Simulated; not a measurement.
# CaF6Ti, LDA +U with spin-orbit coupling: a self-consistent calculation at fixed positions

Program: an electronic-structure code (development build), plane waves with its own PAW datasets. The cell matches entry 1533036 of the Crystallography Open Database, at 1.002 times its volume per atom. It carries a charge of -1 e.

## Input

Lengths are in Å, energies in eV and positions fractional. Keys for the starting density, mixing and convergence are left out.

```yaml
crystal:
  lattice:
    - [2.887705, 1.667213, 4.715601]
    - [-2.887705, 1.667213, 4.715601]
    - [-2.887705, -5.001649, 0.0]
  atoms:
    - { symbol: Ca, position: [0.0, 0.5, 0.5] }
    - { symbol: F, position: [0.468, 0.724, 0.234] }
    - { symbol: F, position: [0.958, 0.234, 0.724] }
    - { symbol: F, position: [0.958, 0.234, 0.234] }
    - { symbol: F, position: [0.532, 0.276, 0.766] }
    - { symbol: F, position: [0.042, 0.766, 0.766] }
    - { symbol: F, position: [0.042, 0.766, 0.276] }
    - { symbol: Ti, position: [0.0, 0.0, 0.0], spin: 1, spin_axis: [-0.5, -0.86603, 0.0] }
kpoints:
  mp_grid: { grid: [5, 4, 4], shift: [0.5, 0.0, 0.0] }
magnetization:
  noncollinear: true
  spin_orbit: true
scf:
  occupations: { method: fermi_dirac, width: 0.0434 }
hamiltonian:
  pseudopotentials: { kind: paw_fr }
  xc: lda
  hubbard:
    projectors: all-electron-ortho-atomic
    sites: [{ species: Ti, l: d, u_eff: 6.55 }]
total_charge: -1
basis:
  ecutwfc: 420
```

## Result

- Free energy: -8989.4371 eV per cell, -1123.6796 eV per atom (its zero depends on the PAW datasets)
- Energy extrapolated to zero smearing: -8989.4371 eV per cell
- Valence electrons: 65
- k-points at the start of the run: 42
- Spin: spinor wavefunctions
- Total spin moment of the cell: about (-0.5, -0.9, 0.0) μB

Electrons near each atom are the smooth valence density's integral over a sphere (radii in Å: Ca 1.40, F 0.96, Ti 1.40). The spheres may overlap, only waves up to 11 Å⁻¹ are summed, and the values aren't ionic charges. The spin moments are the program's own, under a smooth weight round each atom that overlaps its neighbours', so an atom can show some of a neighbour's spin and they needn't add up to the total.

| Atom | Electrons | Spin moment (x, y, z), μB |
|---|---|---|
| Ca 1 | 8.83 | 0.00, 0.00, 0.00 |
| F 2 | 6.76 | -0.03, -0.04, 0.00 |
| F 3 | 6.76 | -0.03, -0.04, 0.00 |
| F 4 | 6.76 | -0.03, -0.04, 0.00 |
| F 5 | 6.76 | -0.03, -0.04, 0.00 |
| F 6 | 6.76 | -0.03, -0.04, 0.00 |
| F 7 | 6.76 | -0.03, -0.04, 0.00 |
| Ti 8 | 11.97 | -0.40, -0.69, 0.00 |

Eigenvalues of the Hubbard occupation matrices (spin and orbital together):

- Ti 8 3d: 0.07 0.08 0.08 0.09 0.09 0.18 0.18 0.19 0.19 0.98

Long-wave Fourier components of the smooth valence density, as the integral over the cell of the density times exp(-iG·r), in electrons:

| h k l | d, Å | Re | Im |
|---|---|---|---|
| 0 1 0 | 4.716 | 2.20 | 0.00 |
| 1 0 -1 | 4.716 | 2.20 | 0.00 |
| 0 0 1 | 4.716 | 2.20 | 0.00 |
| 1 1 0 | 4.716 | 15.6 | 0.00 |
| 1 0 0 | 4.084 | 27.4 | 0.00 |
| 0 1 1 | 4.084 | 27.4 | 0.00 |
| 1 1 -1 | 4.084 | 27.4 | 0.00 |
| 1 -1 -1 | 2.888 | 1.70 | 0.00 |
| 1 1 1 | 2.888 | 2.32 | 0.00 |
| 0 1 -1 | 2.888 | 1.70 | 0.00 |
| 1 0 -2 | 2.888 | 1.70 | 0.00 |
| 2 1 -1 | 2.888 | 2.32 | 0.00 |
| 1 2 0 | 2.888 | 2.32 | 0.00 |
| 1 -1 0 | 2.463 | -2.07 | 0.00 |

This state isn't known to be the ground state.
